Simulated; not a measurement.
# Ru2AlNb, PBE: a self-consistent calculation at fixed positions

Program: an electronic-structure code (development build), plane waves with its own PAW datasets. The cell matches entry 1523383 of the Crystallography Open Database, at 1.009 times its volume per atom.

## Input

Lengths are in Å, energies in eV and positions fractional. Keys for the starting density, mixing and convergence are left out.

```yaml
crystal:
  lattice:
    - [0.0, 3.07711, 3.07711]
    - [3.07711, 0.0, 3.07711]
    - [3.07711, 3.07711, 0.0]
  atoms:
    - { symbol: Ru, position: [0.25, 0.25, 0.25] }
    - { symbol: Ru, position: [0.75, 0.75, 0.75] }
    - { symbol: Al, position: [0.0, 0.0, 0.0] }
    - { symbol: Nb, position: [0.5, 0.5, 0.5] }
kpoints:
  mp_grid: { grid: [5, 5, 5], shift: [0.0, 0.0, 0.0] }
magnetization:
  spin_polarized: false
scf:
  occupations: { method: fermi_dirac }
  lower_state_search: "off"
hamiltonian:
  pseudopotentials: { kind: paw }
  xc: pbe
basis:
  ecutwfc: 420
```

## Result

- Free energy: -16849.7458 eV per cell, -4212.4364 eV per atom (its zero depends on the PAW datasets)
- Energy extrapolated to zero smearing: -16849.7391 eV per cell
- Valence electrons: 48
- k-points at the start of the run: 10
- Spin: not polarised

Electrons near each atom are the smooth valence density's integral over a sphere (radii in Å: Ru 1.40, Al 1.40, Nb 1.40). The spheres may overlap, only waves up to 11 Å⁻¹ are summed, and the values aren't ionic charges.

| Atom | Electrons |
|---|---|
| Ru 1 | 15.39 |
| Ru 2 | 15.39 |
| Al 3 | 2.54 |
| Nb 4 | 11.58 |

Long-wave Fourier components of the smooth valence density, as its integral over the cell times exp(-iG·r), in electrons:

| h k l | d, Å | Re | Im |
|---|---|---|---|
| 0 0 1 | 3.553 | -7.05 | 0.00 |
| 0 1 0 | 3.553 | -7.05 | 0.00 |
| 1 0 0 | 3.553 | -7.05 | 0.00 |
| 1 1 1 | 3.553 | -7.05 | 0.00 |
| 0 1 1 | 3.077 | -12.3 | 0.00 |
| 1 0 1 | 3.077 | -12.3 | 0.00 |
| 1 1 0 | 3.077 | -12.3 | 0.00 |
| 0 1 -1 | 2.176 | 17.4 | 0.00 |
| 1 0 -1 | 2.176 | 17.4 | 0.00 |
| 1 1 2 | 2.176 | 17.4 | 0.00 |
| 1 2 1 | 2.176 | 17.4 | 0.00 |
| 1 -1 0 | 2.176 | 17.4 | 0.00 |
| 2 1 1 | 2.176 | 17.4 | 0.00 |
| 0 1 2 | 1.856 | -3.30 | 0.00 |

This state isn't known to be the ground state.
